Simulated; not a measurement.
# SmP, PBE: a self-consistent calculation at fixed positions

Program: an electronic-structure code (development build), plane waves with its own PAW datasets. The cell matches entry 9008718 of the Crystallography Open Database, at 1.042 times its volume per atom.

## Input

Lengths are in Å, energies in eV and positions fractional. Keys for the starting density, mixing and convergence are left out.

```yaml
crystal:
  lattice:
    - [0.0, 2.920022, 2.920022]
    - [2.920022, 0.0, 2.920022]
    - [2.920022, 2.920022, 0.0]
  atoms:
    - { symbol: Sm, position: [0.0, 0.0, 0.0] }
    - { symbol: P, position: [0.5, 0.5, 0.5] }
kpoints:
  mp_grid: { grid: [5, 5, 5], shift: [0.0, 0.0, 0.0] }
magnetization:
  spin_polarized: false
scf:
  occupations: { method: fermi_dirac }
  lower_state_search: "off"
hamiltonian:
  pseudopotentials: { kind: paw }
  xc: pbe
basis:
  ecutwfc: 420
```

## Result

- Free energy: -8998.6719 eV per cell, -4499.3359 eV per atom (its zero depends on the PAW datasets)
- Energy extrapolated to zero smearing: -8998.2712 eV per cell
- Valence electrons: 21
- k-points at the start of the run: 10
- Spin: not polarised

Electrons near each atom are the smooth valence density's integral over a sphere (radii in Å: Sm 1.40, P 1.39). The spheres may overlap, only waves up to 11 Å⁻¹ are summed, and the values aren't ionic charges.

| Atom | Electrons |
|---|---|
| Sm 1 | 13.65 |
| P 2 | 4.52 |

Long-wave Fourier components of the smooth valence density, as its integral over the cell times exp(-iG·r), in electrons:

| h k l | d, Å | Re | Im |
|---|---|---|---|
| 0 0 1 | 3.372 | 7.27 | 0.00 |
| 0 1 0 | 3.372 | 7.27 | 0.00 |
| 1 0 0 | 3.372 | 7.27 | 0.00 |
| 1 1 1 | 3.372 | 7.27 | 0.00 |
| 0 1 1 | 2.920 | 10.1 | 0.00 |
| 1 0 1 | 2.920 | 10.1 | 0.00 |
| 1 1 0 | 2.920 | 10.1 | 0.00 |
| 0 1 -1 | 2.065 | 5.74 | 0.00 |
| 1 0 -1 | 2.065 | 5.74 | 0.00 |
| 1 1 2 | 2.065 | 5.74 | 0.00 |
| 1 2 1 | 2.065 | 5.74 | 0.00 |
| 1 -1 0 | 2.065 | 5.74 | 0.00 |
| 2 1 1 | 2.065 | 5.74 | 0.00 |
| 0 1 2 | 1.761 | 4.00 | 0.00 |

This state isn't known to be the ground state.
